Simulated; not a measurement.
# Ge4Nd4In2, PBE: a self-consistent calculation at fixed positions

Program: an electronic-structure code (development build), plane waves with its own PAW datasets. The cell is strained, with displaced atoms. It was generated, and needn't be a real material.

## Input

Lengths are in Å, energies in eV and positions fractional. Keys for the starting density, mixing and convergence are left out.

```yaml
crystal:
  lattice:
    - [7.526728, 0.169236, -0.029681]
    - [0.169236, 7.546442, 0.157465]
    - [-0.017125, 0.090851, 4.311166]
  atoms:
    - { symbol: Ge, position: [0.379242, 0.873037, 0.998816], spin: 0.0 }
    - { symbol: Ge, position: [0.124608, 0.380492, 0.005251], spin: 0.0 }
    - { symbol: Ge, position: [0.616721, 0.112075, 0.003821], spin: 0.0 }
    - { symbol: Ge, position: [0.89604, 0.621711, 0.006135], spin: 0.0 }
    - { symbol: Nd, position: [0.176447, 0.671645, 0.519869], spin: 3.0 }
    - { symbol: Nd, position: [0.320385, 0.187522, 0.491467], spin: 3.0 }
    - { symbol: Nd, position: [0.817311, 0.325006, 0.494525], spin: 3.0 }
    - { symbol: Nd, position: [0.672614, 0.821442, 0.505017], spin: 3.0 }
    - { symbol: In, position: [0.004286, 0.001655, 0.996326], spin: 0.0 }
    - { symbol: In, position: [0.501633, 0.495119, 0.999316], spin: 0.0 }
kpoints:
  mp_grid: { grid: [3, 3, 4], shift: [0.0, 0.5, 0.5] }
magnetization:
  spin_polarized: true
scf:
  occupations: { method: fermi_dirac, width: 0.0325 }
hamiltonian:
  pseudopotentials: { kind: paw }
  xc: pbe
basis:
  ecutwfc: 420
```

## Result

- Free energy: -57706.1948 eV per cell, -5770.6195 eV per atom (its zero depends on the PAW datasets)
- Energy extrapolated to zero smearing: -57706.1697 eV per cell
- Valence electrons: 138
- k-points at the start of the run: 18
- Spin: collinear
- Total spin moment of the cell: about 13.6 μB

Electrons near each atom are the smooth valence density's integral over a sphere (radii in Å: Ge 1.40, Nd 1.40, In 1.40). The spheres may overlap, only waves up to 11 Å⁻¹ are summed, and the values aren't ionic charges. The spin moments are the program's own, from other spheres that don't overlap.

| Atom | Electrons | Spin moment, μB |
|---|---|---|
| Ge 1 | 13.03 | -0.02 |
| Ge 2 | 13.12 | -0.03 |
| Ge 3 | 13.03 | -0.03 |
| Ge 4 | 13.08 | -0.02 |
| Nd 5 | 11.59 | 3.21 |
| Nd 6 | 11.60 | 3.21 |
| Nd 7 | 11.57 | 3.30 |
| Nd 8 | 11.59 | 3.25 |
| In 9 | 11.44 | -0.01 |
| In 10 | 11.46 | 0.00 |

Long-wave Fourier components of the smooth valence density, as its integral over the cell times exp(-iG·r), in electrons:

| h k l | d, Å | Re | Im |
|---|---|---|---|
| 0 1 0 | 7.536 | -1.25 | 0.15 |
| 1 0 0 | 7.521 | -0.03 | -1.76 |
| 1 1 0 | 5.448 | -13.4 | 2.01 |
| 1 -1 0 | 5.207 | -13.2 | 0.82 |
| 0 0 1 | 4.308 | 27.9 | -0.11 |
| 0 1 1 | 3.810 | -1.07 | 0.99 |
| 0 2 0 | 3.768 | 0.03 | 0.91 |
| 2 0 0 | 3.760 | 2.04 | -1.89 |
| 1 0 -1 | 3.753 | -0.07 | -1.58 |
| 1 0 1 | 3.723 | 1.50 | -1.31 |
| 0 1 -1 | 3.674 | 2.94 | 0.63 |
| 1 2 0 | 3.431 | 6.98 | -1.01 |
| 2 1 0 | 3.427 | -6.85 | 1.52 |
| 1 1 1 | 3.419 | 0.05 | 2.51 |

This state isn't known to be the ground state. An open f shell has many self-consistent states, and a run often ends in a higher one.
